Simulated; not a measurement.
# YSi, a composed functional: a self-consistent calculation at fixed positions

Program: an electronic-structure code (development build), plane waves with its own PAW datasets. The cell is a known structure type with other elements put in, at an estimated volume. It was generated, and needn't be a real material.

## Input

Lengths are in Å, energies in eV and positions fractional. Keys for the starting density, mixing and convergence are left out.

```yaml
crystal:
  lattice:
    - [0.0, 2.675708, 2.675708]
    - [2.675708, 0.0, 2.675708]
    - [2.675708, 2.675708, 0.0]
  atoms:
    - { symbol: "Y", position: [0.5, 0.5, 0.5] }
    - { symbol: Si, position: [0.0, 0.0, 0.0] }
kpoints:
  mp_grid: { grid: [6, 6, 6], shift: [0.0, 0.0, 0.0] }
magnetization:
  spin_polarized: false
scf:
  occupations: { method: gaussian, width: 0.1624 }
  lower_state_search: "off"
hamiltonian:
  pseudopotentials: { kind: paw }
  xc:
    exchange: { pbe: { weight: 1.0, kappa: 0.909, mu: 0.2345 } }
    correlation: pbe
basis:
  ecutwfc: 420
```

## Result

- Free energy: -4498.6492 eV per cell, -2249.3246 eV per atom (its zero depends on the PAW datasets)
- Energy extrapolated to zero smearing: -4498.6404 eV per cell
- Valence electrons: 15
- k-points at the start of the run: 16
- Spin: not polarised

Electrons near each atom are the smooth valence density's integral over a sphere (radii in Å: Y 1.40, Si 1.40). The spheres may overlap, only waves up to 11 Å⁻¹ are summed, and the values aren't ionic charges.

| Atom | Electrons |
|---|---|
| Y 1 | 9.27 |
| Si 2 | 3.58 |

Long-wave Fourier components of the smooth valence density, as its integral over the cell times exp(-iG·r), in electrons:

| h k l | d, Å | Re | Im |
|---|---|---|---|
| 0 1 0 | 3.090 | -4.27 | 0.00 |
| 1 0 0 | 3.090 | -4.27 | 0.00 |
| 1 1 1 | 3.090 | -4.27 | 0.00 |
| 0 0 1 | 3.090 | -4.27 | 0.00 |
| 0 1 1 | 2.676 | 5.30 | 0.00 |
| 1 0 1 | 2.676 | 5.30 | 0.00 |
| 1 1 0 | 2.676 | 5.30 | 0.00 |
| 0 1 -1 | 1.892 | 2.47 | 0.00 |
| 1 0 -1 | 1.892 | 2.47 | 0.00 |
| 1 1 2 | 1.892 | 2.47 | 0.00 |
| 1 2 1 | 1.892 | 2.47 | 0.00 |
| 1 -1 0 | 1.892 | 2.47 | 0.00 |
| 2 1 1 | 1.892 | 2.47 | 0.00 |
| 0 2 1 | 1.613 | -1.83 | 0.00 |

This state isn't known to be the ground state.
